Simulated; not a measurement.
# Ge2BaAl2, PBE: a self-consistent calculation at fixed positions

Program: an electronic-structure code (development build), plane waves with its own PAW datasets. The cell is strained, with displaced atoms. It was generated, and needn't be a real material.

## Input

Lengths are in Å, energies in eV and positions fractional. Keys for the starting density, mixing and convergence are left out.

```yaml
crystal:
  lattice:
    - [-0.01447, 4.232292, 0.014336]
    - [4.187666, -0.01447, -0.001535]
    - [2.089065, 2.085869, -6.701737]
  atoms:
    - { symbol: Ge, position: [0.379691, 0.35912, 0.282157] }
    - { symbol: Ge, position: [0.624622, 0.627704, 0.735956] }
    - { symbol: Ba, position: [0.028481, 0.029453, 0.995804] }
    - { symbol: Al, position: [0.755619, 0.250619, 0.506393] }
    - { symbol: Al, position: [0.264851, 0.774618, 0.500386] }
kpoints:
  mp_grid: { grid: [5, 5, 3], shift: [0.5, 0.5, 0.5] }
magnetization:
  spin_polarized: false
scf:
  occupations: { method: fermi_dirac }
  lower_state_search: "off"
hamiltonian:
  pseudopotentials: { kind: paw }
  xc: pbe
basis:
  ecutwfc: 420
```

## Result

- Free energy: -15616.4176 eV per cell, -3123.2835 eV per atom (its zero depends on the PAW datasets)
- Energy extrapolated to zero smearing: -15616.3961 eV per cell
- Valence electrons: 44
- k-points at the start of the run: 38
- Spin: not polarised

Electrons near each atom are the smooth valence density's integral over a sphere (radii in Å: Ge 1.40, Ba 1.40, Al 1.40). The spheres may overlap, only waves up to 11 Å⁻¹ are summed, and the values aren't ionic charges.

| Atom | Electrons |
|---|---|
| Ge 1 | 13.14 |
| Ge 2 | 13.11 |
| Ba 3 | 7.36 |
| Al 4 | 2.16 |
| Al 5 | 2.15 |

Long-wave Fourier components of the smooth valence density, as its integral over the cell times exp(-iG·r), in electrons:

| h k l | d, Å | Re | Im |
|---|---|---|---|
| 0 0 1 | 6.708 | -0.31 | 0.52 |
| 1 0 0 | 4.044 | -11.1 | -0.72 |
| 1 0 1 | 4.028 | -7.97 | 0.13 |
| 0 1 1 | 3.998 | -9.49 | -0.59 |
| 0 1 0 | 3.997 | -9.67 | -1.60 |
| 0 0 2 | 3.354 | -14.1 | 2.41 |
| 1 0 -1 | 3.084 | 19.2 | -0.05 |
| 1 0 2 | 3.063 | 20.8 | -2.66 |
| 0 1 2 | 3.058 | 20.2 | -1.68 |
| 0 1 -1 | 3.056 | 19.7 | 0.89 |
| 1 -1 0 | 2.987 | 21.7 | -1.07 |
| 1 1 1 | 2.966 | 21.4 | -1.48 |
| 1 -1 -1 | 2.734 | 2.13 | -0.02 |
| 1 -1 1 | 2.723 | -0.60 | 0.53 |

This state isn't known to be the ground state.
